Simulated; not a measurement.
# CuNi2As2O8, PBEsol: a self-consistent calculation at fixed positions

Program: an electronic-structure code (development build), plane waves with its own PAW datasets. The cell is a known structure type with other elements put in, at an estimated volume. It was generated, and needn't be a real material.

## Input

Lengths are in Å, energies in eV and positions fractional. Keys for the starting density, mixing and convergence are left out.

```yaml
crystal:
  lattice:
    - [4.86465307, 0.0, 0.0]
    - [1.94555867, 5.08532163, 0.0]
    - [0.39653993, 1.96220034, 6.33652965]
  atoms:
    - { symbol: Cu, position: [0.5, 0.0, 0.5] }
    - { symbol: Ni, position: [0.21184, 0.73817, 0.19171] }
    - { symbol: Ni, position: [0.78816, 0.26183, 0.80829] }
    - { symbol: As, position: [0.8665, 0.3392, 0.28146] }
    - { symbol: As, position: [0.1335, 0.6608, 0.71854] }
    - { symbol: O, position: [0.1796, 0.3337, 0.3316] }
    - { symbol: O, position: [0.8204, 0.6663, 0.6684] }
    - { symbol: O, position: [0.7335, 0.2257, 0.493] }
    - { symbol: O, position: [0.2665, 0.7743, 0.507] }
    - { symbol: O, position: [0.8902, 0.1502, 0.141] }
    - { symbol: O, position: [0.1098, 0.8498, 0.859] }
    - { symbol: O, position: [0.6756, 0.6372, 0.1722] }
    - { symbol: O, position: [0.3244, 0.3628, 0.8278] }
kpoints:
  mp_grid: { grid: [4, 4, 3], shift: [0.5, 0.5, 0.5] }
magnetization:
  spin_polarized: false
scf:
  occupations: { method: gaussian, width: 0.0206 }
  lower_state_search: "off"
hamiltonian:
  pseudopotentials: { kind: paw }
  xc: pbesol
basis:
  ecutwfc: 420
```

## Result

- Free energy: -32296.2630 eV per cell, -2484.3279 eV per atom (its zero depends on the PAW datasets)
- Energy extrapolated to zero smearing: -32296.2615 eV per cell
- Valence electrons: 133
- k-points at the start of the run: 24
- Spin: not polarised

Electrons near each atom are the smooth valence density's integral over a sphere (radii in Å: Cu 1.40, Ni 1.38, As 1.40, O 0.95). The spheres may overlap, only waves up to 11 Å⁻¹ are summed, and the values aren't ionic charges.

| Atom | Electrons |
|---|---|
| Cu 1 | 18.87 |
| Ni 2 | 17.13 |
| Ni 3 | 17.13 |
| As 4 | 19.29 |
| As 5 | 19.29 |
| O 6 | 5.92 |
| O 7 | 5.92 |
| O 8 | 5.95 |
| O 9 | 5.95 |
| O 10 | 5.91 |
| O 11 | 5.91 |
| O 12 | 5.94 |
| O 13 | 5.94 |

Long-wave Fourier components of the smooth valence density, as its integral over the cell times exp(-iG·r), in electrons:

| h k l | d, Å | Re | Im |
|---|---|---|---|
| 0 0 1 | 6.337 | -15.2 | 0.00 |
| 0 1 0 | 4.858 | -3.12 | 0.00 |
| 0 1 1 | 4.561 | -12.1 | 0.00 |
| 1 0 0 | 4.537 | 13.6 | 0.00 |
| 1 1 0 | 4.130 | 24.7 | 0.00 |
| 1 1 1 | 3.837 | 2.24 | 0.00 |
| 1 0 -1 | 3.784 | 22.0 | 0.00 |
| 1 0 1 | 3.601 | 11.6 | 0.00 |
| 0 1 -1 | 3.400 | -13.9 | 0.00 |
| 1 1 -1 | 3.176 | 42.3 | 0.00 |
| 0 0 2 | 3.168 | -27.0 | 0.00 |
| 0 1 2 | 3.107 | 62.8 | 0.00 |
| 1 -1 0 | 2.848 | -54.4 | 0.00 |
| 1 -1 -1 | 2.825 | 8.04 | 0.00 |

This state isn't known to be the ground state.
